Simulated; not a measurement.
# Sb4Nd3Pt7, PBE: a self-consistent calculation at fixed positions

Program: an electronic-structure code (development build), plane waves with its own PAW datasets. The cell is a slab in vacuum. It was generated, and needn't be a real material.

## Input

Lengths are in Å, energies in eV and positions fractional. Keys for the starting density, mixing and convergence are left out.

```yaml
crystal:
  lattice:
    - [8.056932, 0.0, 0.0]
    - [-3.2045, 9.781317, 0.0]
    - [0.0, 0.0, 11.085605]
  atoms:
    - { symbol: Sb, position: [0.089379, 0.583186, 0.194792] }
    - { symbol: Sb, position: [0.84801, 0.785661, 0.271911] }
    - { symbol: Nd, position: [0.657944, 0.464, 0.173033] }
    - { symbol: Nd, position: [0.3259, 0.866504, 0.252259] }
    - { symbol: Nd, position: [0.021231, 0.081593, 0.055317] }
    - { symbol: Pt, position: [0.107069, 0.773979, 0.06418] }
    - { symbol: Pt, position: [0.927574, 0.339292, 0.104605] }
    - { symbol: Pt, position: [0.638008, 0.938273, 0.097906] }
    - { symbol: Pt, position: [0.41063, 0.196705, 0.050872] }
    - { symbol: Pt, position: [0.72189, 0.706356, 0.037749] }
    - { symbol: Pt, position: [0.276295, 0.457081, 0.137889] }
    - { symbol: Pt, position: [0.485999, 0.685648, 0.192721] }
    - { symbol: Sb, position: [0.329475, 0.176558, 0.251023] }
    - { symbol: Sb, position: [0.672109, 0.173984, 0.184366] }
kpoints:
  mp_grid: { grid: [3, 2, 1], shift: [0.5, 0.0, 0.0] }
magnetization:
  spin_polarized: false
scf:
  occupations: { method: fermi_dirac }
  lower_state_search: "off"
hamiltonian:
  pseudopotentials: { kind: paw }
  xc: pbe
basis:
  ecutwfc: 420
```

## Result

- Free energy: -135584.1173 eV per cell, -9684.5798 eV per atom (its zero depends on the PAW datasets)
- Energy extrapolated to zero smearing: -135583.0774 eV per cell
- Valence electrons: 228
- k-points at the start of the run: 4
- Spin: not polarised

Electrons near each atom are the smooth valence density's integral over a sphere (radii in Å: Sb 1.40, Nd 1.40, Pt 1.40). The spheres may overlap, only waves up to 11 Å⁻¹ are summed, and the values aren't ionic charges.

| Atom | Electrons |
|---|---|
| Sb 1 | 13.52 |
| Sb 2 | 12.95 |
| Nd 3 | 11.59 |
| Nd 4 | 11.71 |
| Nd 5 | 11.48 |
| Pt 6 | 16.99 |
| Pt 7 | 17.13 |
| Pt 8 | 16.97 |
| Pt 9 | 17.12 |
| Pt 10 | 16.92 |
| Pt 11 | 17.09 |
| Pt 12 | 17.13 |
| Sb 13 | 13.37 |
| Sb 14 | 13.45 |

Long-wave Fourier components of the smooth valence density, as its integral over the cell times exp(-iG·r), in electrons:

| h k l | d, Å | Re | Im |
|---|---|---|---|
| 0 0 1 | 11.086 | 121 | -150 |
| 0 1 0 | 9.781 | -2.27 | 16.4 |
| 1 0 0 | 7.657 | -12.9 | 0.90 |
| 0 1 1 | 7.334 | 10.2 | 9.25 |
| 0 1 -1 | 7.334 | -13.5 | -6.87 |
| 1 -1 0 | 7.218 | 1.58 | -2.45 |
| 1 0 1 | 6.300 | -4.64 | 21.6 |
| 1 0 -1 | 6.300 | 3.47 | -8.10 |
| 1 -1 1 | 6.049 | 5.35 | 12.6 |
| 1 -1 -1 | 6.049 | 0.50 | -3.46 |
| 0 0 2 | 5.543 | -19.8 | -112 |
| 1 1 0 | 5.283 | -23.6 | 14.2 |
| 0 2 0 | 4.891 | -37.4 | -10.6 |
| 1 -2 0 | 4.866 | 9.78 | -23.0 |

This state isn't known to be the ground state.
